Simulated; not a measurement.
# N4P2Li2, PBE: a self-consistent calculation at fixed positions

Program: an electronic-structure code (development build), plane waves with its own PAW datasets. The cell is strained, with displaced atoms. It was generated, and needn't be a real material.

## Input

Lengths are in Å, energies in eV and positions fractional. Keys for the starting density, mixing and convergence are left out.

```yaml
crystal:
  lattice:
    - [0.009549, 4.61057, 0.096392]
    - [4.492918, 0.009549, 0.096773]
    - [2.175952, 2.235074, -3.434705]
  atoms:
    - { symbol: "N", position: [0.377998, 0.306346, 0.737345] }
    - { symbol: "N", position: [0.680026, 0.127419, 0.278401] }
    - { symbol: "N", position: [0.869613, 0.950463, 0.727872] }
    - { symbol: "N", position: [0.101761, 0.701431, 0.193927] }
    - { symbol: P, position: [0.057384, 0.058516, 0.021558] }
    - { symbol: P, position: [0.767262, 0.222254, 0.468141] }
    - { symbol: Li, position: [0.488758, 0.471762, 0.030423] }
    - { symbol: Li, position: [0.238263, 0.735554, 0.506508] }
kpoints:
  mp_grid: { grid: [5, 5, 5], shift: [0.0, 0.5, 0.0] }
magnetization:
  spin_polarized: false
scf:
  occupations: { method: fermi_dirac }
  lower_state_search: "off"
hamiltonian:
  pseudopotentials: { kind: paw }
  xc: pbe
basis:
  ecutwfc: 420
```

## Result

- Free energy: -3455.4477 eV per cell, -431.9310 eV per atom (its zero depends on the PAW datasets)
- Energy extrapolated to zero smearing: -3455.4477 eV per cell
- Valence electrons: 36
- k-points at the start of the run: 63
- Spin: not polarised

Electrons near each atom are the smooth valence density's integral over a sphere (radii in Å: N 1.02, P 1.39, Li 1.40). The spheres may overlap, only waves up to 11 Å⁻¹ are summed, and the values aren't ionic charges.

| Atom | Electrons |
|---|---|
| N 1 | 5.50 |
| N 2 | 5.68 |
| N 3 | 5.17 |
| N 4 | 5.26 |
| P 5 | 8.16 |
| P 6 | 8.22 |
| Li 7 | 3.46 |
| Li 8 | 3.67 |

Long-wave Fourier components of the smooth valence density, as the integral over the cell of the density times exp(-iG·r), in electrons:

| h k l | d, Å | Re | Im |
|---|---|---|---|
| 1 0 0 | 3.934 | 2.07 | 0.64 |
| 0 1 0 | 3.863 | 4.56 | -3.04 |
| 1 0 1 | 3.785 | 2.51 | -4.38 |
| 0 1 1 | 3.716 | 1.14 | 1.75 |
| 0 0 1 | 3.526 | -0.23 | -0.73 |
| 1 1 1 | 3.220 | -0.49 | -4.62 |
| 1 -1 0 | 3.211 | 0.13 | -0.40 |
| 1 1 0 | 2.452 | 7.07 | 11.0 |
| 1 -1 1 | 2.376 | 3.23 | 8.01 |
| 1 -1 -1 | 2.373 | 4.80 | -10.8 |
| 1 1 2 | 2.310 | 4.46 | -9.83 |
| 2 0 1 | 2.304 | -4.73 | -0.70 |
| 0 2 1 | 2.245 | -3.82 | 2.27 |
| 1 0 -1 | 2.131 | -1.63 | 0.35 |

This state isn't known to be the ground state.
